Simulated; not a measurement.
# LaBi2O4I, HSE06: a self-consistent calculation at fixed positions

Program: an electronic-structure code (development build), plane waves with its own PAW datasets. The cell is strained, with displaced atoms. It was generated, and needn't be a real material.

## Input

Lengths are in Å, energies in eV and positions fractional. Keys for the starting density, mixing and convergence are left out.

```yaml
crystal:
  lattice:
    - [4.060458, -0.022427, 0.10142]
    - [-0.022427, 4.030919, -0.157981]
    - [0.244767, -0.38127, 9.654459]
  atoms:
    - { symbol: La, position: [0.923494, 0.982165, 0.037789] }
    - { symbol: Bi, position: [0.564475, 0.477782, 0.73149] }
    - { symbol: Bi, position: [0.508076, 0.474065, 0.268948] }
    - { symbol: O, position: [0.521902, 0.053784, 0.827776] }
    - { symbol: O, position: [0.057088, 0.504813, 0.831159] }
    - { symbol: O, position: [0.418631, 0.984442, 0.182776] }
    - { symbol: O, position: [0.018373, 0.481666, 0.155545] }
    - { symbol: I, position: [0.022173, 0.001615, 0.534976] }
kpoints:
  mp_grid: { grid: [3, 3, 1], shift: [0, 0, 0] }
magnetization:
  spin_polarized: false
scf:
  occupations: { method: fermi_dirac, width: 0.0374 }
hamiltonian:
  pseudopotentials: { kind: paw }
  xc: hse06
basis:
  ecutwfc: 420
```

## Result

The hybrid ran on the mesh above. Its free energy and density were then corrected to a 5×5×2 mesh, by adding the change that a PBE run showed between the two meshes.

- Free energy: -40843.7102 eV per cell, -5105.4638 eV per atom (its zero depends on the PAW datasets)
- Valence electrons: 82
- k-points at the start of the run: 5
- Spin: not polarised

Electrons near each atom are the smooth valence density's integral over a sphere (radii in Å: La 1.40, Bi 1.40, O 0.95, I 1.40). The spheres may overlap, only waves up to 11 Å⁻¹ are summed, and the values aren't ionic charges.

| Atom | Electrons |
|---|---|
| La 1 | 8.17 |
| Bi 2 | 12.83 |
| Bi 3 | 12.68 |
| O 4 | 5.70 |
| O 5 | 5.65 |
| O 6 | 5.75 |
| O 7 | 5.74 |
| I 8 | 15.13 |

Long-wave Fourier components of the smooth valence density, as the integral over the cell of the density times exp(-iG·r), in electrons:

| h k l | d, Å | Re | Im |
|---|---|---|---|
| 0 0 1 | 9.623 | 1.82 | 1.53 |
| 0 0 2 | 4.812 | -14.8 | -8.73 |
| 1 0 0 | 4.056 | -1.03 | 1.19 |
| 0 1 0 | 4.021 | -1.55 | -4.10 |
| 0 1 -1 | 3.818 | -6.33 | -0.41 |
| 1 0 1 | 3.806 | -7.70 | 3.42 |
| 1 0 -1 | 3.673 | 0.49 | -0.08 |
| 0 1 1 | 3.611 | -3.75 | 0.70 |
| 0 1 -2 | 3.212 | 27.0 | 9.44 |
| 0 0 3 | 3.208 | -18.0 | 3.34 |
| 1 0 2 | 3.180 | 29.5 | -8.64 |
| 1 0 -2 | 3.028 | 28.7 | 6.52 |
| 0 1 2 | 2.973 | 27.4 | -2.38 |
| 1 -1 0 | 2.868 | 9.84 | -5.58 |

This state isn't known to be the ground state.
